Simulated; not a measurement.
# Ge16Li16, r2SCAN: a self-consistent calculation at fixed positions

Program: an electronic-structure code (development build), plane waves with its own PAW datasets. The cell is a slab in vacuum. It was generated, and needn't be a real material.

## Input

Lengths are in Å, energies in eV and positions fractional. Keys for the starting density, mixing and convergence are left out.

```yaml
crystal:
  lattice:
    - [7.503383, 0.0, 0.0]
    - [-1.249367, -7.397323, 0.0]
    - [0.0, 0.0, 26.38609847]
  atoms:
    - { symbol: Ge, position: [0.882904, 0.325023, 0.43466545] }
    - { symbol: Ge, position: [0.608184, 0.575951, 0.62242902] }
    - { symbol: Ge, position: [0.0665, 0.521748, 0.37176858] }
    - { symbol: Ge, position: [0.807264, 0.779565, 0.55947274] }
    - { symbol: Ge, position: [0.375081, 0.410109, 0.36022483] }
    - { symbol: Ge, position: [0.106507, 0.660149, 0.54874778] }
    - { symbol: Ge, position: [0.311639, 0.080063, 0.32978361] }
    - { symbol: Ge, position: [0.0489, 0.333033, 0.51766032] }
    - { symbol: Ge, position: [0.800026, 0.980946, 0.41175376] }
    - { symbol: Ge, position: [0.527852, 0.23813, 0.59974197] }
    - { symbol: Ge, position: [0.600986, 0.787026, 0.47993375] }
    - { symbol: Ge, position: [0.337466, 0.036317, 0.6668183] }
    - { symbol: Ge, position: [0.299258, 0.897638, 0.48931086] }
    - { symbol: Ge, position: [0.031567, 0.153553, 0.67786067] }
    - { symbol: Ge, position: [0.637545, 0.973799, 0.33107123] }
    - { symbol: Ge, position: [0.363239, 0.222798, 0.51871434] }
    - { symbol: Li, position: [0.940801, 0.206549, 0.32213933] }
    - { symbol: Li, position: [0.671319, 0.4617, 0.50998999] }
    - { symbol: Li, position: [0.998024, 0.740083, 0.45157778] }
    - { symbol: Li, position: [0.728489, 0.989602, 0.64336698] }
    - { symbol: Li, position: [0.338053, 0.506352, 0.46056096] }
    - { symbol: Li, position: [0.057712, 0.770885, 0.65038699] }
    - { symbol: Li, position: [0.143343, 0.109026, 0.42511091] }
    - { symbol: Li, position: [0.876048, 0.366036, 0.61404408] }
    - { symbol: Li, position: [0.004798, 0.844045, 0.33705675] }
    - { symbol: Li, position: [0.734518, 0.094643, 0.52634153] }
    - { symbol: Li, position: [0.68445, 0.569649, 0.3950677] }
    - { symbol: Li, position: [0.414314, 0.822804, 0.58663225] }
    - { symbol: Li, position: [0.341914, 0.798333, 0.38795897] }
    - { symbol: Li, position: [0.082082, 0.051303, 0.57503804] }
    - { symbol: Li, position: [0.532095, 0.193333, 0.42524683] }
    - { symbol: Li, position: [0.263651, 0.450413, 0.61220382] }
kpoints:
  mp_grid: { grid: [3, 3, 1], shift: [0.0, 0.0, 0.0] }
magnetization:
  spin_polarized: false
scf:
  occupations: { method: fermi_dirac }
  lower_state_search: "off"
hamiltonian:
  pseudopotentials: { kind: paw }
  xc: r2scan
efield:
  axis: 3
  dipole_correction: true
basis:
  ecutwfc: 500
```

## Result

- Free energy: -72131.8130 eV per cell, -2254.1192 eV per atom (its zero depends on the PAW datasets)
- Energy extrapolated to zero smearing: -72131.6625 eV per cell
- Valence electrons: 272
- k-points at the start of the run: 5
- Spin: not polarised

Electrons near each atom are the smooth valence density's integral over a sphere (radii in Å: Ge 1.40, Li 1.40). The spheres may overlap, only waves up to 11 Å⁻¹ are summed, and the values aren't ionic charges.

| Atom | Electrons |
|---|---|
| Ge 1 | 13.02 |
| Ge 2 | 12.85 |
| Ge 3 | 12.94 |
| Ge 4 | 13.00 |
| Ge 5 | 12.80 |
| Ge 6 | 12.98 |
| Ge 7 | 12.77 |
| Ge 8 | 13.00 |
| Ge 9 | 13.03 |
| Ge 10 | 13.00 |
| Ge 11 | 12.98 |
| Ge 12 | 12.75 |
| Ge 13 | 13.00 |
| Ge 14 | 12.69 |
| Ge 15 | 12.79 |
| Ge 16 | 13.04 |
| Li 17 | 2.49 |
| Li 18 | 2.67 |
| Li 19 | 2.70 |
| Li 20 | 2.56 |
| Li 21 | 2.70 |
| Li 22 | 2.47 |
| Li 23 | 2.71 |
| Li 24 | 2.64 |
| Li 25 | 2.56 |
| Li 26 | 2.70 |
| Li 27 | 2.59 |
| Li 28 | 2.69 |
| Li 29 | 2.66 |
| Li 30 | 2.72 |
| Li 31 | 2.67 |
| Li 32 | 2.63 |

Long-wave Fourier components of the smooth valence density, as its integral over the cell times exp(-iG·r), in electrons:

| h k l | d, Å | Re | Im |
|---|---|---|---|
| 0 0 1 | 26.386 | -210 | -6.88 |
| 0 0 2 | 13.193 | 76.1 | 5.92 |
| 0 0 3 | 8.795 | 25.9 | 3.90 |
| 1 0 0 | 7.399 | -4.80 | -12.6 |
| 0 1 0 | 7.397 | 24.2 | -18.6 |
| 1 0 1 | 7.124 | 3.15 | 7.24 |
| 1 0 -1 | 7.124 | 0.65 | 3.80 |
| 0 1 1 | 7.123 | -8.25 | 7.09 |
| 0 1 -1 | 7.123 | -10.2 | 8.10 |
| 0 0 4 | 6.596 | -38.3 | -15.8 |
| 1 0 2 | 6.453 | 3.87 | 12.5 |
| 1 0 -2 | 6.453 | 6.20 | 0.59 |
| 0 1 2 | 6.452 | -13.6 | 16.0 |
| 0 1 -2 | 6.452 | -18.8 | 11.0 |

This state isn't known to be the ground state.
